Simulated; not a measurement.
# Sr4F4Bi4S8, a composed functional: a self-consistent calculation at fixed positions

Program: an electronic-structure code (development build), plane waves with its own PAW datasets. The cell is strained, with displaced atoms. It was generated, and needn't be a real material.

## Input

Lengths are in Å, energies in eV and positions fractional. Keys for the starting density, mixing and convergence are left out.

```yaml
crystal:
  lattice:
    - [8.167868, 0.047283, 0.132561]
    - [0.023642, 4.006407, -0.008884]
    - [0.224466, -0.030088, 13.175163]
  atoms:
    - { symbol: Sr, position: [0.133489, 0.195224, 0.12109] }
    - { symbol: Sr, position: [0.596497, 0.201925, 0.113173] }
    - { symbol: Sr, position: [0.317838, 0.751565, 0.898163] }
    - { symbol: Sr, position: [0.84603, 0.740993, 0.893114] }
    - { symbol: F, position: [0.391428, 0.221749, 0.986744] }
    - { symbol: F, position: [0.882806, 0.282012, 0.996998] }
    - { symbol: F, position: [0.132671, 0.746238, 0.015307] }
    - { symbol: F, position: [0.64523, 0.76941, 0.985556] }
    - { symbol: Bi, position: [0.143984, 0.227352, 0.620586] }
    - { symbol: Bi, position: [0.640492, 0.209676, 0.643218] }
    - { symbol: Bi, position: [0.351996, 0.698041, 0.383486] }
    - { symbol: Bi, position: [0.866322, 0.686903, 0.361566] }
    - { symbol: S, position: [0.134858, 0.247333, 0.378034] }
    - { symbol: S, position: [0.639505, 0.221035, 0.390809] }
    - { symbol: S, position: [0.386239, 0.829968, 0.643246] }
    - { symbol: S, position: [0.888669, 0.702826, 0.600036] }
    - { symbol: S, position: [0.114763, 0.297942, 0.795571] }
    - { symbol: S, position: [0.65128, 0.296839, 0.802077] }
    - { symbol: S, position: [0.354177, 0.770195, 0.184131] }
    - { symbol: S, position: [0.881955, 0.766603, 0.194169] }
kpoints:
  mp_grid: { grid: [3, 5, 2], shift: [0.5, 0.0, 0.5] }
magnetization:
  spin_polarized: false
scf:
  occupations: { method: methfessel_paxton, width: 0.2913 }
  lower_state_search: "off"
hamiltonian:
  pseudopotentials: { kind: paw }
  xc: { exchange: { pbe: 0.27, slater: 0.73 }, correlation: lda }
basis:
  ecutwfc: 420
```

## Result

- Free energy: -73000.4422 eV per cell, -3650.0221 eV per atom (its zero depends on the PAW datasets)
- Energy extrapolated to zero smearing: -73000.4487 eV per cell
- Valence electrons: 176
- k-points at the start of the run: 15
- Spin: not polarised

Electrons near each atom are the smooth valence density's integral over a sphere (radii in Å: Sr 1.40, F 0.96, Bi 1.40, S 1.32). The spheres may overlap, only waves up to 11 Å⁻¹ are summed, and the values aren't ionic charges.

| Atom | Electrons |
|---|---|
| Sr 1 | 8.16 |
| Sr 2 | 8.05 |
| Sr 3 | 8.19 |
| Sr 4 | 8.33 |
| F 5 | 6.72 |
| F 6 | 6.70 |
| F 7 | 6.76 |
| F 8 | 6.76 |
| Bi 9 | 12.86 |
| Bi 10 | 13.05 |
| Bi 11 | 12.69 |
| Bi 12 | 12.92 |
| S 13 | 5.33 |
| S 14 | 5.24 |
| S 15 | 5.34 |
| S 16 | 5.24 |
| S 17 | 5.48 |
| S 18 | 5.69 |
| S 19 | 5.42 |
| S 20 | 5.55 |

Long-wave Fourier components of the smooth valence density, as the integral over the cell of the density times exp(-iG·r), in electrons:

| h k l | d, Å | Re | Im |
|---|---|---|---|
| 0 0 1 | 13.170 | 8.35 | 0.68 |
| 1 0 0 | 8.164 | 2.76 | -2.27 |
| 1 0 1 | 7.045 | -3.73 | -2.08 |
| 1 0 -1 | 6.838 | 1.69 | 3.51 |
| 0 0 2 | 6.585 | 15.2 | -0.05 |
| 1 0 2 | 5.211 | -3.76 | -1.48 |
| 1 0 -2 | 5.044 | 2.93 | -3.49 |
| 0 0 3 | 4.390 | 38.7 | -0.45 |
| 2 0 0 | 4.082 | -14.9 | -1.23 |
| 0 1 0 | 4.006 | 1.05 | -0.39 |
| 2 0 1 | 3.936 | 18.4 | -3.57 |
| 1 0 3 | 3.921 | -4.39 | 7.08 |
| 2 0 -1 | 3.863 | -15.9 | 3.62 |
| 0 1 -1 | 3.838 | -13.0 | 0.05 |

This state isn't known to be the ground state.
